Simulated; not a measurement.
# K2Ag4P2S8, PBE: a self-consistent calculation at fixed positions

Program: an electronic-structure code (development build), plane waves with its own PAW datasets. The cell is a slab in vacuum. It was generated, and needn't be a real material.

## Input

Lengths are in Å, energies in eV and positions fractional. Keys for the starting density, mixing and convergence are left out.

```yaml
crystal:
  lattice:
    - [6.403414, 0.0, 0.0]
    - [-2.500293, 5.53224, 0.0]
    - [0.0, 0.0, 25.38561304]
  atoms:
    - { symbol: K, position: [0.538695, 0.457822, 0.31326405] }
    - { symbol: K, position: [0.903508, 0.065679, 0.51870689] }
    - { symbol: Ag, position: [0.570554, 0.421919, 0.4681341] }
    - { symbol: Ag, position: [0.965683, 0.038901, 0.67193077] }
    - { symbol: Ag, position: [0.879763, 0.106041, 0.36552735] }
    - { symbol: Ag, position: [0.278214, 0.741087, 0.56973071] }
    - { symbol: P, position: [0.230886, 0.780178, 0.41788002] }
    - { symbol: P, position: [0.613839, 0.379902, 0.62287252] }
    - { symbol: S, position: [0.398565, 0.982953, 0.48045201] }
    - { symbol: S, position: [0.772814, 0.579253, 0.68673595] }
    - { symbol: S, position: [0.206555, 0.444591, 0.42700258] }
    - { symbol: S, position: [0.592147, 0.048531, 0.6324274] }
    - { symbol: S, position: [0.884932, 0.735184, 0.40883714] }
    - { symbol: S, position: [0.294163, 0.36374, 0.61461878] }
    - { symbol: S, position: [0.423376, 0.941939, 0.35327595] }
    - { symbol: S, position: [0.810879, 0.554392, 0.55403176] }
kpoints:
  mp_grid: { grid: [3, 3, 1], shift: [0.5, 0.5, 0.0] }
magnetization:
  spin_polarized: false
scf:
  occupations: { method: fermi_dirac }
hamiltonian:
  pseudopotentials: { kind: paw }
  xc: pbe
basis:
  ecutwfc: 420
efield:
  axis: 3
  dipole_correction: true
```

## Result

- Free energy: -42170.7804 eV per cell, -2635.6738 eV per atom (its zero depends on the PAW datasets)
- Energy extrapolated to zero smearing: -42170.7245 eV per cell
- Valence electrons: 152
- k-points at the start of the run: 5
- Spin: not polarised

Electrons near each atom are the smooth valence density's integral over a sphere (radii in Å: K 1.40, Ag 1.40, P 1.39, S 1.32). The spheres may overlap, only waves up to 11 Å⁻¹ are summed, and the values aren't ionic charges.

| Atom | Electrons |
|---|---|
| K 1 | 7.80 |
| K 2 | 7.83 |
| Ag 3 | 18.04 |
| Ag 4 | 17.88 |
| Ag 5 | 17.92 |
| Ag 6 | 17.92 |
| P 7 | 5.59 |
| P 8 | 5.62 |
| S 9 | 5.53 |
| S 10 | 5.40 |
| S 11 | 5.51 |
| S 12 | 5.51 |
| S 13 | 5.41 |
| S 14 | 5.47 |
| S 15 | 5.45 |
| S 16 | 5.37 |

Long-wave Fourier components of the smooth valence density, as its integral over the cell times exp(-iG·r), in electrons:

| h k l | d, Å | Re | Im |
|---|---|---|---|
| 0 0 1 | 25.386 | -113 | 5.18 |
| 0 0 2 | 12.693 | 31.9 | -2.85 |
| 0 0 3 | 8.462 | 25.4 | -4.53 |
| 0 0 4 | 6.346 | -26.9 | 7.42 |
| 1 0 0 | 5.835 | 0.92 | 11.2 |
| 1 0 1 | 5.687 | 8.26 | 7.25 |
| 1 0 -1 | 5.687 | -0.25 | -14.3 |
| 0 1 0 | 5.532 | 8.38 | -4.98 |
| 0 1 1 | 5.405 | -8.18 | 6.73 |
| 0 1 -1 | 5.405 | 5.12 | -4.94 |
| 1 0 2 | 5.302 | -25.3 | -15.7 |
| 1 0 -2 | 5.302 | -3.44 | -4.66 |
| 1 -1 0 | 5.232 | 13.4 | 4.49 |
| 1 -1 1 | 5.125 | -1.53 | 1.72 |

This state isn't known to be the ground state.
